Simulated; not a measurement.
# Pb8Y4, r2SCAN: a self-consistent calculation at fixed positions

Program: an electronic-structure code (development build), plane waves with its own PAW datasets. The cell is strained, with displaced atoms. It was generated, and needn't be a real material.

## Input

Lengths are in Å, energies in eV and positions fractional. Keys for the starting density, mixing and convergence are left out.

```yaml
crystal:
  lattice:
    - [4.505003, 0.046468, 0.008157]
    - [2.16845, -8.234997, -0.107748]
    - [-0.015955, -0.12093, -8.443663]
  atoms:
    - { symbol: Pb, position: [0.430456, 0.132173, 0.379665] }
    - { symbol: Pb, position: [0.425181, 0.142747, 0.86717] }
    - { symbol: Pb, position: [0.564739, 0.856231, 0.124547] }
    - { symbol: Pb, position: [0.565584, 0.868452, 0.621056] }
    - { symbol: "Y", position: [0.106923, 0.803027, 0.374651] }
    - { symbol: "Y", position: [0.111905, 0.798095, 0.868275] }
    - { symbol: "Y", position: [0.902189, 0.210763, 0.124185] }
    - { symbol: "Y", position: [0.893685, 0.198542, 0.621808] }
    - { symbol: Pb, position: [0.746038, 0.492567, 0.368372] }
    - { symbol: Pb, position: [0.762612, 0.498889, 0.865645] }
    - { symbol: Pb, position: [0.250152, 0.499969, 0.122588] }
    - { symbol: Pb, position: [0.241121, 0.50951, 0.614577] }
kpoints:
  mp_grid: { grid: [4, 2, 2], shift: [0.5, 0.5, 0.5] }
magnetization:
  spin_polarized: false
scf:
  occupations: { method: fermi_dirac }
  lower_state_search: "off"
hamiltonian:
  pseudopotentials: { kind: paw }
  xc: r2scan
basis:
  ecutwfc: 500
```

## Result

- Free energy: -110811.0488 eV per cell, -9234.2541 eV per atom (its zero depends on the PAW datasets)
- Energy extrapolated to zero smearing: -110810.9631 eV per cell
- Valence electrons: 156
- k-points at the start of the run: 8
- Spin: not polarised

Electrons near each atom are the smooth valence density's integral over a sphere (radii in Å: Pb 1.40, Y 1.40). The spheres may overlap, only waves up to 11 Å⁻¹ are summed, and the values aren't ionic charges.

| Atom | Electrons |
|---|---|
| Pb 1 | 12.23 |
| Pb 2 | 12.20 |
| Pb 3 | 12.19 |
| Pb 4 | 12.24 |
| Y 5 | 8.89 |
| Y 6 | 8.87 |
| Y 7 | 8.87 |
| Y 8 | 8.90 |
| Pb 9 | 12.19 |
| Pb 10 | 12.18 |
| Pb 11 | 12.18 |
| Pb 12 | 12.18 |

Long-wave Fourier components of the smooth valence density, as its integral over the cell times exp(-iG·r), in electrons:

| h k l | d, Å | Re | Im |
|---|---|---|---|
| 0 0 1 | 8.441 | -1.89 | 0.34 |
| 0 1 0 | 8.255 | -6.25 | -0.09 |
| 0 1 1 | 5.986 | -1.59 | 0.96 |
| 0 1 -1 | 5.821 | -1.74 | -0.97 |
| 1 0 0 | 4.368 | -12.6 | -1.37 |
| 1 1 0 | 4.323 | -12.6 | -1.71 |
| 0 0 2 | 4.221 | -0.51 | -0.09 |
| 0 2 0 | 4.127 | 9.54 | 0.65 |
| 1 0 -1 | 3.896 | 0.72 | -0.83 |
| 1 0 1 | 3.863 | 0.85 | 0.57 |
| 1 1 1 | 3.854 | -1.72 | -2.20 |
| 1 1 -1 | 3.841 | 0.53 | -0.21 |
| 0 1 2 | 3.801 | 4.54 | 0.35 |
| 0 2 1 | 3.749 | -0.11 | 0.91 |

This state isn't known to be the ground state.
